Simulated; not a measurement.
# Ag2O2, r2SCAN: a self-consistent calculation at fixed positions

Program: an electronic-structure code (development build), plane waves with its own PAW datasets. The cell is a known structure type with other elements put in, then strained and with its atoms displaced. It was generated, and needn't be a real material.

## Input

Lengths are in Å, energies in eV and positions fractional. Keys for the starting density, mixing and convergence are left out.

```yaml
crystal:
  lattice:
    - [3.501393, 0.081383, -0.038877]
    - [0.081383, 3.440102, -0.033742]
    - [-0.049126, -0.042638, 4.491318]
  atoms:
    - { symbol: Ag, position: [0.00245, 0.464299, 0.248189] }
    - { symbol: Ag, position: [0.49974, 0.003894, 0.779036] }
    - { symbol: O, position: [0.977701, 0.989094, 0.991595] }
    - { symbol: O, position: [0.499786, 0.508965, 0.005408] }
kpoints:
  mp_grid: { grid: [5, 5, 4], shift: [0.5, 0.0, 0.5] }
magnetization:
  spin_polarized: false
scf:
  occupations: { method: fermi_dirac }
  lower_state_search: "off"
hamiltonian:
  pseudopotentials: { kind: paw }
  xc: r2scan
basis:
  ecutwfc: 500
```

## Result

- Free energy: -16336.6214 eV per cell, -4084.1554 eV per atom (its zero depends on the PAW datasets)
- Energy extrapolated to zero smearing: -16336.5689 eV per cell
- Valence electrons: 50
- k-points at the start of the run: 50
- Spin: not polarised

Electrons near each atom are the smooth valence density's integral over a sphere (radii in Å: Ag 1.40, O 0.95). The spheres may overlap, only waves up to 11 Å⁻¹ are summed, and the values aren't ionic charges.

| Atom | Electrons |
|---|---|
| Ag 1 | 18.38 |
| Ag 2 | 18.61 |
| O 3 | 5.73 |
| O 4 | 5.71 |

Long-wave Fourier components of the smooth valence density, as its integral over the cell times exp(-iG·r), in electrons:

| h k l | d, Å | Re | Im |
|---|---|---|---|
| 0 0 1 | 4.490 | 13.5 | -0.20 |
| 1 0 0 | 3.498 | 0.01 | 0.43 |
| 0 1 0 | 3.437 | 0.27 | -2.80 |
| 1 0 -1 | 2.788 | -1.86 | 23.8 |
| 0 1 -1 | 2.754 | 4.32 | -23.0 |
| 1 0 1 | 2.731 | -2.21 | -22.3 |
| 0 1 1 | 2.705 | -0.37 | 23.6 |
| 1 1 0 | 2.511 | -13.9 | -1.42 |
| 1 -1 0 | 2.396 | -13.1 | 2.70 |
| 0 0 2 | 2.245 | -11.8 | 3.38 |
| 1 1 -1 | 2.219 | 7.18 | 0.50 |
| 1 1 1 | 2.165 | 2.59 | 0.57 |
| 1 -1 -1 | 2.116 | 2.32 | 0.39 |
| 1 -1 1 | 2.113 | 7.08 | 0.33 |

This state isn't known to be the ground state.
